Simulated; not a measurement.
# EuAs, r2SCAN: a self-consistent calculation at fixed positions

Program: an electronic-structure code (development build), plane waves with its own PAW datasets. The cell is a known structure type with other elements put in, at an estimated volume. It was generated, and needn't be a real material.

## Input

Lengths are in Å, energies in eV and positions fractional. Keys for the starting density, mixing and convergence are left out.

```yaml
crystal:
  lattice:
    - [0.0, 3.102505, 3.102505]
    - [3.102505, 0.0, 3.102505]
    - [3.102505, 3.102505, 0.0]
  atoms:
    - { symbol: Eu, position: [0.0, 0.0, 0.0] }
    - { symbol: As, position: [0.5, 0.5, 0.5] }
kpoints:
  mp_grid: { grid: [5, 5, 5], shift: [0.0, 0.0, 0.0] }
magnetization:
  spin_polarized: false
scf:
  occupations: { method: tetrahedron }
hamiltonian:
  pseudopotentials: { kind: paw }
  xc: r2scan
basis:
  ecutwfc: 500
```

## Result

- Free energy: -13640.4404 eV per cell, -6820.2202 eV per atom (its zero depends on the PAW datasets)
- Valence electrons: 32
- k-points at the start of the run: 63 (the crystal's symmetry wasn't imposed)
- Spin: not polarised

Electrons near each atom are the smooth valence density's integral over a sphere (radii in Å: Eu 1.40, As 1.40). The spheres may overlap, only waves up to 11 Å⁻¹ are summed, and the values aren't ionic charges.

| Atom | Electrons |
|---|---|
| Eu 1 | 14.56 |
| As 2 | 14.13 |

Long-wave Fourier components of the smooth valence density, as the integral over the cell of the density times exp(-iG·r), in electrons:

| h k l | d, Å | Re | Im |
|---|---|---|---|
| 0 1 0 | 3.583 | -0.32 | 0.00 |
| 1 0 0 | 3.583 | -0.32 | 0.00 |
| 0 0 1 | 3.583 | -0.32 | 0.00 |
| 1 1 1 | 3.583 | -0.32 | 0.00 |
| 0 1 1 | 3.103 | 20.2 | 0.00 |
| 1 0 1 | 3.103 | 20.2 | 0.00 |
| 1 1 0 | 3.103 | 20.2 | 0.00 |
| 0 1 -1 | 2.194 | 14.5 | 0.00 |
| 1 0 -1 | 2.194 | 14.5 | 0.00 |
| 1 1 2 | 2.194 | 14.5 | 0.00 |
| 1 2 1 | 2.194 | 14.5 | 0.00 |
| 1 -1 0 | 2.194 | 14.5 | 0.00 |
| 2 1 1 | 2.194 | 14.5 | 0.00 |
| 0 2 1 | 1.871 | -1.29 | 0.00 |

This state isn't known to be the ground state. Spin polarisation was switched off, and a magnetic state may lie much lower.
